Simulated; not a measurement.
# NaBa2ReO6, BLYP: a self-consistent calculation at fixed positions

Program: an electronic-structure code (development build), plane waves with its own PAW datasets. The cell matches entry 1530581 of the Crystallography Open Database, at 0.991 times its volume per atom.

## Input

Lengths are in Å, energies in eV and positions fractional. Keys for the starting density, mixing and convergence are left out.

```yaml
crystal:
  lattice:
    - [0.0, 4.12622221, 4.12622221]
    - [4.12622221, 0.0, 4.12622221]
    - [4.12622221, 4.12622221, 0.0]
  atoms:
    - { symbol: Na, position: [0.5, 0.5, 0.5] }
    - { symbol: Ba, position: [0.25, 0.25, 0.25] }
    - { symbol: Ba, position: [0.75, 0.75, 0.75] }
    - { symbol: Re, position: [0.0, 0.0, 0.0] }
    - { symbol: O, position: [0.776, 0.224, 0.224] }
    - { symbol: O, position: [0.224, 0.776, 0.224] }
    - { symbol: O, position: [0.224, 0.776, 0.776] }
    - { symbol: O, position: [0.776, 0.224, 0.776] }
    - { symbol: O, position: [0.224, 0.224, 0.776] }
    - { symbol: O, position: [0.776, 0.776, 0.224] }
kpoints:
  mp_grid: { grid: [4, 4, 4], shift: [0.0, 0.0, 0.0] }
magnetization:
  spin_polarized: false
scf:
  occupations: { method: fermi_dirac, width: 0.0258 }
  lower_state_search: "off"
hamiltonian:
  pseudopotentials: { kind: paw }
  xc: blyp
basis:
  ecutwfc: 420
```

## Result

- Free energy: -27743.6656 eV per cell, -2774.3666 eV per atom (its zero depends on the PAW datasets)
- Energy extrapolated to zero smearing: -27743.6656 eV per cell
- Valence electrons: 80
- k-points at the start of the run: 8
- Spin: not polarised

Electrons near each atom are the smooth valence density's integral over a sphere (radii in Å: Na 1.40, Ba 1.40, Re 1.40, O 0.95). The spheres may overlap, only waves up to 11 Å⁻¹ are summed, and the values aren't ionic charges.

| Atom | Electrons |
|---|---|
| Na 1 | 8.65 |
| Ba 2 | 7.36 |
| Ba 3 | 7.36 |
| Re 4 | 15.43 |
| O 5 | 5.78 |
| O 6 | 5.78 |
| O 7 | 5.78 |
| O 8 | 5.78 |
| O 9 | 5.78 |
| O 10 | 5.78 |

Long-wave Fourier components of the smooth valence density, as its integral over the cell times exp(-iG·r), in electrons:

| h k l | d, Å | Re | Im |
|---|---|---|---|
| 0 0 1 | 4.765 | 8.70 | 0.00 |
| 0 1 0 | 4.765 | 8.70 | 0.00 |
| 1 0 0 | 4.765 | 8.70 | 0.00 |
| 1 1 1 | 4.765 | 8.70 | 0.00 |
| 0 1 1 | 4.126 | 18.1 | 0.00 |
| 1 0 1 | 4.126 | 18.1 | 0.00 |
| 1 1 0 | 4.126 | 18.1 | 0.00 |
| 1 2 1 | 2.918 | 12.9 | 0.00 |
| 2 1 1 | 2.918 | 12.9 | 0.00 |
| 0 1 -1 | 2.918 | 12.9 | 0.00 |
| 1 0 -1 | 2.918 | 12.9 | 0.00 |
| 1 1 2 | 2.918 | 12.9 | 0.00 |
| 1 -1 0 | 2.918 | 12.9 | 0.00 |
| 1 1 -1 | 2.488 | -0.90 | 0.00 |

This state isn't known to be the ground state.
